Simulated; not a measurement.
# Cd3Br, a composed functional: a self-consistent calculation at fixed positions

Program: an electronic-structure code (development build), plane waves with its own PAW datasets. The cell is a known structure type with other elements put in, at an estimated volume, with no exact symmetry. It was generated, and needn't be a real material.

## Input

Lengths are in Å, energies in eV and positions fractional. Keys for the starting density, mixing and convergence are left out.

```yaml
crystal:
  lattice:
    - [4.4294945, 0.0106678, 0.00808381]
    - [0.0106678, 4.44135115, 0.0091481]
    - [0.00808381, 0.0091481, 4.44309905]
  atoms:
    - { symbol: Cd, position: [0.989778, 0.491929, 0.499703] }
    - { symbol: Cd, position: [0.50216, 0.991314, 0.499041] }
    - { symbol: Cd, position: [0.503927, 0.500482, 0.983926] }
    - { symbol: Br, position: [0.007333, 0.001706, 0.993856] }
kpoints:
  mp_grid: { grid: [4, 4, 4], shift: [0.0, 0.5, 0.0] }
magnetization:
  spin_polarized: false
scf:
  occupations: { method: fermi_dirac }
  lower_state_search: "off"
hamiltonian:
  pseudopotentials: { kind: paw }
  xc:
    exchange: { pbe: { weight: 1.0, kappa: 0.776, mu: 0.2491 } }
    correlation: lyp
basis:
  ecutwfc: 420
```

## Result

- Free energy: -27618.9490 eV per cell, -6904.7372 eV per atom (its zero depends on the PAW datasets)
- Energy extrapolated to zero smearing: -27618.9260 eV per cell
- Valence electrons: 67
- k-points at the start of the run: 32
- Spin: not polarised

Electrons near each atom are the smooth valence density's integral over a sphere (radii in Å: Cd 1.40, Br 1.40). The spheres may overlap, only waves up to 11 Å⁻¹ are summed, and the values aren't ionic charges.

| Atom | Electrons |
|---|---|
| Cd 1 | 18.75 |
| Cd 2 | 18.72 |
| Cd 3 | 18.75 |
| Br 4 | 6.12 |

Long-wave Fourier components of the smooth valence density, as its integral over the cell times exp(-iG·r), in electrons:

| h k l | d, Å | Re | Im |
|---|---|---|---|
| 0 0 1 | 4.443 | -11.8 | 1.70 |
| 0 1 0 | 4.441 | -11.8 | 0.07 |
| 1 0 0 | 4.429 | -11.8 | 1.47 |
| 0 1 1 | 3.148 | -10.6 | -1.39 |
| 1 1 0 | 3.144 | -10.6 | -2.73 |
| 1 0 1 | 3.143 | -10.7 | -2.11 |
| 0 1 -1 | 3.135 | -10.6 | 1.29 |
| 1 0 -1 | 3.131 | -10.6 | 0.34 |
| 1 -1 0 | 3.129 | -10.6 | 0.34 |
| 1 1 1 | 2.573 | 37.9 | 2.79 |
| 1 1 -1 | 2.560 | 37.7 | 0.03 |
| 1 -1 -1 | 2.558 | 37.7 | -2.36 |
| 1 -1 1 | 2.558 | 37.7 | 0.40 |
| 0 0 2 | 2.221 | 32.3 | 2.35 |

This state isn't known to be the ground state.
